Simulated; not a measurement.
# B2Ca2N2, BLYP: a self-consistent calculation at fixed positions

Program: an electronic-structure code (development build), plane waves with its own PAW datasets. The cell is a known structure type with other elements put in, at an estimated volume. It was generated, and needn't be a real material.

## Input

Lengths are in Å, energies in eV and positions fractional. Keys for the starting density, mixing and convergence are left out.

```yaml
crystal:
  lattice:
    - [3.268693, 0.0, 0.0]
    - [0.0, 3.268693, 0.0]
    - [0.0, 0.0, 6.920106]
  atoms:
    - { symbol: B, position: [0.0, 0.5, 0.0839] }
    - { symbol: B, position: [0.5, 0.0, 0.9161] }
    - { symbol: Ca, position: [0.0, 0.5, 0.6503] }
    - { symbol: Ca, position: [0.5, 0.0, 0.3497] }
    - { symbol: "N", position: [0.0, 0.5, 0.33] }
    - { symbol: "N", position: [0.5, 0.0, 0.67] }
kpoints:
  mp_grid: { grid: [6, 6, 3], shift: [0.5, 0.5, 0.5] }
magnetization:
  spin_polarized: false
scf:
  occupations: { method: gaussian, width: 0.0374 }
  lower_state_search: "off"
hamiltonian:
  pseudopotentials: { kind: paw }
  xc: blyp
basis:
  ecutwfc: 420
```

## Result

- Free energy: -4729.2746 eV per cell, -788.2124 eV per atom (its zero depends on the PAW datasets)
- Energy extrapolated to zero smearing: -4729.2738 eV per cell
- Valence electrons: 36
- k-points at the start of the run: 12
- Spin: not polarised

Electrons near each atom are the smooth valence density's integral over a sphere (radii in Å: B 1.15, Ca 1.40, N 1.02). The spheres may overlap, only waves up to 11 Å⁻¹ are summed, and the values aren't ionic charges.

| Atom | Electrons |
|---|---|
| B 1 | 2.42 |
| B 2 | 2.42 |
| Ca 3 | 8.98 |
| Ca 4 | 8.98 |
| N 5 | 4.96 |
| N 6 | 4.96 |

Long-wave Fourier components of the smooth valence density, as its integral over the cell times exp(-iG·r), in electrons:

| h k l | d, Å | Re | Im |
|---|---|---|---|
| 0 0 1 | 6.920 | -10.4 | 0.00 |
| 0 0 2 | 3.460 | -6.50 | 0.00 |
| 0 1 1 | 2.956 | 0.00 | -1.87 |
| 0 1 -1 | 2.956 | 0.00 | 1.87 |
| 1 0 1 | 2.956 | 0.00 | 1.87 |
| 1 0 -1 | 2.956 | 0.00 | -1.87 |
| 0 1 2 | 2.376 | 0.00 | 5.12 |
| 0 1 -2 | 2.376 | 0.00 | -5.12 |
| 1 0 2 | 2.376 | 0.00 | -5.12 |
| 1 0 -2 | 2.376 | 0.00 | 5.12 |
| 1 1 0 | 2.311 | -15.5 | 0.00 |
| 1 -1 0 | 2.311 | -15.5 | 0.00 |
| 0 0 3 | 2.307 | 14.1 | 0.00 |
| 1 1 1 | 2.192 | 6.16 | 0.00 |

This state isn't known to be the ground state.
